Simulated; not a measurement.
# Pd2Au2, r2SCAN: a self-consistent calculation at fixed positions

Program: an electronic-structure code (development build), plane waves with its own PAW datasets. The cell is a known structure type with other elements put in, at an estimated volume. It was generated, and needn't be a real material.

## Input

Lengths are in Å, energies in eV and positions fractional. Keys for the starting density, mixing and convergence are left out.

```yaml
crystal:
  lattice:
    - [4.01122035, 0.0, 0.0]
    - [0.0, 4.01122035, 0.0]
    - [0.0, 0.0, 3.71857745]
  atoms:
    - { symbol: Pd, position: [0.0, 0.5, 0.5] }
    - { symbol: Pd, position: [0.5, 0.0, 0.5] }
    - { symbol: Au, position: [0.5, 0.5, 0.0] }
    - { symbol: Au, position: [0.0, 0.0, 0.0] }
kpoints:
  mp_grid: { grid: [5, 5, 5], shift: [0.0, 0.0, 0.0] }
magnetization:
  spin_polarized: false
scf:
  occupations: { method: cold, width: 0.0888 }
  lower_state_search: "off"
hamiltonian:
  pseudopotentials: { kind: paw }
  xc: r2scan
basis:
  ecutwfc: 500
```

## Result

- Free energy: -40298.6017 eV per cell, -10074.6504 eV per atom (its zero depends on the PAW datasets)
- Energy extrapolated to zero smearing: -40298.6018 eV per cell
- Valence electrons: 74
- k-points at the start of the run: 18
- Spin: not polarised

Electrons near each atom are the smooth valence density's integral over a sphere (radii in Å: Pd 1.40, Au 1.40). The spheres may overlap, only waves up to 11 Å⁻¹ are summed, and the values aren't ionic charges.

| Atom | Electrons |
|---|---|
| Pd 1 | 17.49 |
| Pd 2 | 17.49 |
| Au 3 | 18.06 |
| Au 4 | 18.06 |

Long-wave Fourier components of the smooth valence density, as the integral over the cell of the density times exp(-iG·r), in electrons:

| h k l | d, Å | Re | Im |
|---|---|---|---|
| 0 0 1 | 3.719 | 0.54 | 0.00 |
| 1 1 0 | 2.836 | -0.02 | 0.00 |
| 1 -1 0 | 2.836 | -0.02 | 0.00 |
| 1 1 1 | 2.255 | 34.6 | 0.00 |
| 1 1 -1 | 2.255 | 34.6 | 0.00 |
| 1 -1 1 | 2.255 | 34.6 | 0.00 |
| 1 -1 -1 | 2.255 | 34.6 | 0.00 |
| 0 2 0 | 2.006 | 29.1 | 0.00 |
| 2 0 0 | 2.006 | 29.1 | 0.00 |
| 0 0 2 | 1.859 | 25.6 | 0.00 |
| 0 2 1 | 1.765 | -0.87 | 0.00 |
| 0 2 -1 | 1.765 | -0.87 | 0.00 |
| 2 0 1 | 1.765 | -0.87 | 0.00 |
| 2 0 -1 | 1.765 | -0.87 | 0.00 |

This state isn't known to be the ground state.
